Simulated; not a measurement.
# Ti2Ce2Si2, PBE: a self-consistent calculation at fixed positions

Program: an electronic-structure code (development build), plane waves with its own PAW datasets. The cell is a known structure type with other elements put in, then strained and with its atoms displaced. It was generated, and needn't be a real material.

## Input

Lengths are in Å, energies in eV and positions fractional. Keys for the starting density, mixing and convergence are left out.

```yaml
crystal:
  lattice:
    - [4.066818, 0.016984, 0.052136]
    - [0.016984, 4.005641, -0.015396]
    - [0.099688, -0.029438, 7.591563]
  atoms:
    - { symbol: Ti, position: [0.731333, 0.21692, 0.007313] }
    - { symbol: Ti, position: [0.278995, 0.752457, 0.006758] }
    - { symbol: Ce, position: [0.200197, 0.270739, 0.687234] }
    - { symbol: Ce, position: [0.723263, 0.712166, 0.363023] }
    - { symbol: Si, position: [0.217327, 0.290874, 0.213503] }
    - { symbol: Si, position: [0.740085, 0.731998, 0.791669] }
kpoints:
  mp_grid: { grid: [5, 5, 3], shift: [0.5, 0.0, 0.0] }
magnetization:
  spin_polarized: false
scf:
  occupations: { method: fermi_dirac }
  lower_state_search: "off"
hamiltonian:
  pseudopotentials: { kind: paw }
  xc: pbe
basis:
  ecutwfc: 420
```

## Result

- Free energy: -19424.6508 eV per cell, -3237.4418 eV per atom (its zero depends on the PAW datasets)
- Energy extrapolated to zero smearing: -19424.4248 eV per cell
- Valence electrons: 56
- k-points at the start of the run: 38
- Spin: not polarised

Electrons near each atom are the smooth valence density's integral over a sphere (radii in Å: Ti 1.40, Ce 1.40, Si 1.40). The spheres may overlap, only waves up to 11 Å⁻¹ are summed, and the values aren't ionic charges.

| Atom | Electrons |
|---|---|
| Ti 1 | 11.14 |
| Ti 2 | 11.17 |
| Ce 3 | 9.47 |
| Ce 4 | 9.38 |
| Si 5 | 3.61 |
| Si 6 | 3.68 |

Long-wave Fourier components of the smooth valence density, as its integral over the cell times exp(-iG·r), in electrons:

| h k l | d, Å | Re | Im |
|---|---|---|---|
| 0 0 1 | 7.590 | 13.1 | 0.69 |
| 1 0 0 | 4.066 | -1.39 | 0.37 |
| 0 1 0 | 4.005 | -1.34 | 0.11 |
| 0 0 2 | 3.795 | 8.21 | 0.37 |
| 1 0 1 | 3.623 | 3.95 | 0.62 |
| 0 1 -1 | 3.554 | -3.62 | -1.76 |
| 1 0 -1 | 3.546 | -8.87 | -3.59 |
| 0 1 1 | 3.531 | 9.35 | -0.71 |
| 1 1 0 | 2.866 | 3.63 | -1.64 |
| 1 -1 0 | 2.841 | -4.23 | 3.64 |
| 1 0 2 | 2.811 | -10.4 | 0.66 |
| 0 1 -2 | 2.766 | 9.60 | 2.91 |
| 0 1 2 | 2.744 | -4.84 | 1.67 |
| 1 0 -2 | 2.739 | 4.08 | 3.49 |

This state isn't known to be the ground state.
